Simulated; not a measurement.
# Cu10Zn4C2, r2SCAN: a self-consistent calculation at fixed positions

Program: an electronic-structure code (development build), plane waves with its own PAW datasets. The cell is a known structure type with other elements put in, then strained and with its atoms displaced. It was generated, and needn't be a real material.

## Input

Lengths are in Å, energies in eV and positions fractional. Keys for the starting density, mixing and convergence are left out.

```yaml
crystal:
  lattice:
    - [0.301608, 6.320029, -0.023682]
    - [6.370461, 0.301608, -0.039179]
    - [3.369753, 3.3312, -5.670579]
  atoms:
    - { symbol: Cu, position: [0.343582, 0.808403, 0.682949] }
    - { symbol: Cu, position: [0.847973, 0.007522, 0.655795] }
    - { symbol: Cu, position: [0.030967, 0.461642, 0.673272] }
    - { symbol: Cu, position: [0.4702, 0.341821, 0.691175] }
    - { symbol: Cu, position: [0.161533, 0.020656, 0.251764] }
    - { symbol: Cu, position: [0.70666, 0.165584, 0.256] }
    - { symbol: Cu, position: [0.551958, 0.690866, 0.28794] }
    - { symbol: Cu, position: [0.997352, 0.525197, 0.308931] }
    - { symbol: Cu, position: [0.003662, 0.035109, 0.934302] }
    - { symbol: Cu, position: [0.48046, 0.453537, 0.025345] }
    - { symbol: Zn, position: [0.656874, 0.092125, 0.984635] }
    - { symbol: Zn, position: [0.125053, 0.435607, 0.980087] }
    - { symbol: Zn, position: [0.379137, 0.879684, 0.985604] }
    - { symbol: Zn, position: [0.826089, 0.662269, 0.018125] }
    - { symbol: C, position: [0.228508, 0.244755, 0.528035] }
    - { symbol: C, position: [0.756346, 0.702361, 0.509318] }
kpoints:
  mp_grid: { grid: [4, 3, 3], shift: [0.0, 0.0, 0.0] }
magnetization:
  spin_polarized: false
scf:
  occupations: { method: gaussian, width: 0.0146 }
  lower_state_search: "off"
hamiltonian:
  pseudopotentials: { kind: paw }
  xc: r2scan
basis:
  ecutwfc: 500
```

## Result

- Free energy: -80104.3293 eV per cell, -5006.5206 eV per atom (its zero depends on the PAW datasets)
- Energy extrapolated to zero smearing: -80104.3288 eV per cell
- Valence electrons: 246
- k-points at the start of the run: 19
- Spin: not polarised

Electrons near each atom are the smooth valence density's integral over a sphere (radii in Å: Cu 1.40, Zn 1.40, C 1.06). The spheres may overlap, only waves up to 11 Å⁻¹ are summed, and the values aren't ionic charges.

| Atom | Electrons |
|---|---|
| Cu 1 | 18.30 |
| Cu 2 | 18.33 |
| Cu 3 | 18.53 |
| Cu 4 | 18.35 |
| Cu 5 | 18.33 |
| Cu 6 | 18.34 |
| Cu 7 | 18.74 |
| Cu 8 | 18.39 |
| Cu 9 | 18.81 |
| Cu 10 | 18.35 |
| Zn 11 | 11.92 |
| Zn 12 | 11.71 |
| Zn 13 | 11.54 |
| Zn 14 | 11.93 |
| C 15 | 3.23 |
| C 16 | 3.20 |

Long-wave Fourier components of the smooth valence density, as its integral over the cell times exp(-iG·r), in electrons:

| h k l | d, Å | Re | Im |
|---|---|---|---|
| 0 0 1 | 5.639 | 26.3 | 1.14 |
| 0 1 1 | 5.560 | 14.3 | -2.45 |
| 1 0 1 | 5.514 | 8.48 | 2.67 |
| 0 1 0 | 5.505 | 0.51 | -4.27 |
| 1 0 0 | 5.484 | 5.31 | 1.93 |
| 1 1 1 | 4.700 | -10.1 | 11.2 |
| 1 -1 0 | 4.273 | -1.04 | 18.1 |
| 1 1 2 | 3.634 | 8.83 | 5.62 |
| 1 1 0 | 3.587 | 17.3 | 1.11 |
| 1 -1 -1 | 3.411 | 27.7 | -6.43 |
| 1 -1 1 | 3.400 | 3.34 | -2.39 |
| 0 1 2 | 3.251 | -10.5 | 6.62 |
| 1 0 2 | 3.237 | -5.47 | 15.9 |
| 1 0 -1 | 3.219 | -22.0 | -2.86 |

This state isn't known to be the ground state.
